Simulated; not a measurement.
# Y2TiO4, r2SCAN: a self-consistent calculation at fixed positions

Program: an electronic-structure code (development build), plane waves with its own PAW datasets. The cell is a known structure type with other elements put in, at an estimated volume. It was generated, and needn't be a real material.

## Input

Lengths are in Å, energies in eV and positions fractional. Keys for the starting density, mixing and convergence are left out.

```yaml
crystal:
  lattice:
    - [0.0, 3.80826472, 0.0]
    - [3.80826472, 0.0, 0.0]
    - [1.90413236, 1.90413236, -6.24807231]
  atoms:
    - { symbol: "Y", position: [0.3538, 0.3538, 0.2924] }
    - { symbol: "Y", position: [0.6462, 0.6462, 0.7076] }
    - { symbol: Ti, position: [0.0, 0.0, 0.0] }
    - { symbol: O, position: [0.5, 0.0, 0.0] }
    - { symbol: O, position: [0.0, 0.5, 0.0] }
    - { symbol: O, position: [0.163, 0.163, 0.674] }
    - { symbol: O, position: [0.837, 0.837, 0.326] }
kpoints:
  mp_grid: { grid: [5, 5, 3], shift: [0.0, 0.0, 0.0] }
magnetization:
  spin_polarized: false
scf:
  occupations: { method: gaussian, width: 0.2891 }
  lower_state_search: "off"
hamiltonian:
  pseudopotentials: { kind: paw }
  xc: r2scan
basis:
  ecutwfc: 500
```

## Result

- Free energy: -12509.6706 eV per cell, -1787.0958 eV per atom (its zero depends on the PAW datasets)
- Energy extrapolated to zero smearing: -12509.5697 eV per cell
- Valence electrons: 58
- k-points at the start of the run: 24
- Spin: not polarised

Electrons near each atom are the smooth valence density's integral over a sphere (radii in Å: Y 1.40, Ti 1.40, O 0.95). The spheres may overlap, only waves up to 11 Å⁻¹ are summed, and the values aren't ionic charges.

| Atom | Electrons |
|---|---|
| Y 1 | 8.75 |
| Y 2 | 8.75 |
| Ti 3 | 12.41 |
| O 4 | 5.84 |
| O 5 | 5.84 |
| O 6 | 5.67 |
| O 7 | 5.67 |

Long-wave Fourier components of the smooth valence density, as its integral over the cell times exp(-iG·r), in electrons:

| h k l | d, Å | Re | Im |
|---|---|---|---|
| 0 0 1 | 6.248 | 11.9 | 0.00 |
| 0 1 0 | 3.643 | 5.87 | 0.00 |
| 0 1 1 | 3.643 | 5.87 | 0.00 |
| 1 0 0 | 3.643 | 5.87 | 0.00 |
| 1 0 1 | 3.643 | 5.87 | 0.00 |
| 0 0 2 | 3.124 | 2.05 | 0.00 |
| 0 1 -1 | 2.811 | 7.25 | 0.00 |
| 1 0 -1 | 2.811 | 7.25 | 0.00 |
| 0 1 2 | 2.811 | 7.25 | 0.00 |
| 1 0 2 | 2.811 | 7.25 | 0.00 |
| 1 1 1 | 2.693 | 15.8 | 0.00 |
| 1 -1 0 | 2.693 | 15.8 | 0.00 |
| 1 1 0 | 2.473 | -7.43 | 0.00 |
| 1 1 2 | 2.473 | -7.43 | 0.00 |

This state isn't known to be the ground state.
